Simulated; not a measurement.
# Ca2Ti2Sb2, PBE: a self-consistent calculation at fixed positions

Program: an electronic-structure code (development build), plane waves with its own PAW datasets. The cell is a known structure type with other elements put in, then strained and with its atoms displaced. It was generated, and needn't be a real material.

## Input

Lengths are in Å, energies in eV and positions fractional. Keys for the starting density, mixing and convergence are left out.

```yaml
crystal:
  lattice:
    - [-0.032012, 4.249918, -0.0973]
    - [4.097988, -0.032012, -0.194752]
    - [2.413013, 2.298818, -8.476644]
  atoms:
    - { symbol: Ca, position: [0.37331, 0.233119, 0.320258] }
    - { symbol: Ca, position: [0.673452, 0.69318, 0.623563] }
    - { symbol: Ti, position: [0.444527, 0.016752, 0.027595] }
    - { symbol: Ti, position: [0.037268, 0.516703, 0.977258] }
    - { symbol: Sb, position: [0.105754, 0.128554, 0.724402] }
    - { symbol: Sb, position: [0.851599, 0.868598, 0.258613] }
kpoints:
  mp_grid: { grid: [5, 5, 2], shift: [0.0, 0.0, 0.0] }
magnetization:
  spin_polarized: false
scf:
  occupations: { method: fermi_dirac }
  lower_state_search: "off"
hamiltonian:
  pseudopotentials: { kind: paw }
  xc: pbe
basis:
  ecutwfc: 420
```

## Result

- Free energy: -21603.8631 eV per cell, -3600.6439 eV per atom (its zero depends on the PAW datasets)
- Energy extrapolated to zero smearing: -21603.7495 eV per cell
- Valence electrons: 74
- k-points at the start of the run: 26
- Spin: not polarised

Electrons near each atom are the smooth valence density's integral over a sphere (radii in Å: Ca 1.40, Ti 1.40, Sb 1.40). The spheres may overlap, only waves up to 11 Å⁻¹ are summed, and the values aren't ionic charges.

| Atom | Electrons |
|---|---|
| Ca 1 | 8.71 |
| Ca 2 | 8.55 |
| Ti 3 | 10.77 |
| Ti 4 | 10.73 |
| Sb 5 | 13.28 |
| Sb 6 | 13.43 |

Long-wave Fourier components of the smooth valence density, as its integral over the cell times exp(-iG·r), in electrons:

| h k l | d, Å | Re | Im |
|---|---|---|---|
| 0 0 1 | 8.296 | 8.70 | -2.33 |
| 1 0 1 | 4.160 | 9.49 | 0.09 |
| 0 0 2 | 4.148 | -9.03 | -4.50 |
| 1 0 0 | 4.068 | 7.31 | -1.89 |
| 0 1 1 | 4.055 | 4.46 | -5.98 |
| 0 1 0 | 3.883 | 12.9 | -0.33 |
| 1 0 2 | 3.447 | -4.51 | -1.11 |
| 0 1 2 | 3.443 | -6.93 | -0.14 |
| 1 0 -1 | 3.294 | -3.17 | -12.0 |
| 0 1 -1 | 3.148 | -4.32 | 3.67 |
| 1 -1 0 | 2.971 | 13.1 | -3.60 |
| 1 1 1 | 2.917 | 13.5 | 7.01 |
| 1 1 2 | 2.841 | -20.5 | -1.52 |
| 1 -1 -1 | 2.829 | -14.8 | -1.73 |

This state isn't known to be the ground state.
